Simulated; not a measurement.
# N2C4H6, r2SCAN: a self-consistent calculation at fixed positions

Program: an electronic-structure code (development build), plane waves with its own PAW datasets. The cell is a slab in vacuum. It was generated, and needn't be a real material.

## Input

Lengths are in Å, energies in eV and positions fractional. Keys for the starting density, mixing and convergence are left out.

```yaml
crystal:
  lattice:
    - [4.218, 0.0, 0.0]
    - [0.817142, -8.979922, 0.0]
    - [0.0, 0.0, 19.86235669]
  atoms:
    - { symbol: "N", position: [0.491999, 0.989602, 0.50403168] }
    - { symbol: "N", position: [0.318908, 0.413514, 0.57205481] }
    - { symbol: C, position: [0.836113, 0.740268, 0.53019702] }
    - { symbol: C, position: [0.036589, 0.311355, 0.46723312] }
    - { symbol: C, position: [0.654605, 0.880959, 0.51806433] }
    - { symbol: C, position: [0.192987, 0.372329, 0.52548701] }
    - { symbol: H, position: [0.994053, 0.740663, 0.57099155] }
    - { symbol: H, position: [0.873602, 0.382353, 0.44019212] }
    - { symbol: H, position: [0.00326, 0.713184, 0.48655934] }
    - { symbol: H, position: [0.883272, 0.218883, 0.4809938] }
    - { symbol: H, position: [0.67083, 0.652547, 0.54070496] }
    - { symbol: H, position: [0.227334, 0.277214, 0.42794519] }
kpoints:
  mp_grid: { grid: [4, 2, 1], shift: [0.0, 0.5, 0.0] }
magnetization:
  spin_polarized: false
scf:
  occupations: { method: methfessel_paxton, width: 0.0706 }
  lower_state_search: "off"
hamiltonian:
  pseudopotentials: { kind: paw }
  xc: r2scan
efield:
  axis: 3
  dipole_correction: true
  amplitude: 0.212
basis:
  ecutwfc: 500
```

## Result

- Free energy: -1871.0953 eV per cell, -155.9246 eV per atom (its zero depends on the PAW datasets)
- Energy extrapolated to zero smearing: -1871.0953 eV per cell
- Valence electrons: 32
- k-points at the start of the run: 4
- Spin: not polarised

Electrons near each atom are the smooth valence density's integral over a sphere (radii in Å: N 1.02, C 1.06, H 0.66). The spheres may overlap, only waves up to 11 Å⁻¹ are summed, and the values aren't ionic charges.

| Atom | Electrons |
|---|---|
| N 1 | 5.22 |
| N 2 | 5.29 |
| C 3 | 4.69 |
| C 4 | 4.63 |
| C 5 | 4.84 |
| C 6 | 4.94 |
| H 7 | 0.91 |
| H 8 | 0.93 |
| H 9 | 0.82 |
| H 10 | 0.80 |
| H 11 | 0.82 |
| H 12 | 0.81 |

Long-wave Fourier components of the smooth valence density, as its integral over the cell times exp(-iG·r), in electrons:

| h k l | d, Å | Re | Im |
|---|---|---|---|
| 0 0 1 | 19.862 | -30.6 | 3.06 |
| 0 0 2 | 9.931 | 26.6 | -5.48 |
| 0 1 0 | 8.980 | -2.23 | -2.04 |
| 0 1 1 | 8.182 | 0.29 | 0.24 |
| 0 1 -1 | 8.182 | 2.99 | 3.17 |
| 0 1 2 | 6.661 | 2.55 | 1.70 |
| 0 1 -2 | 6.661 | -2.66 | -3.29 |
| 0 0 3 | 6.621 | -21.0 | 6.82 |
| 0 1 3 | 5.329 | -5.75 | -3.23 |
| 0 1 -3 | 5.329 | 1.60 | 2.40 |
| 0 0 4 | 4.966 | 14.9 | -6.98 |
| 0 2 0 | 4.490 | -2.03 | 11.7 |
| 0 2 1 | 4.380 | 0.59 | -10.1 |
| 0 2 -1 | 4.380 | 3.33 | -11.9 |

This state isn't known to be the ground state.
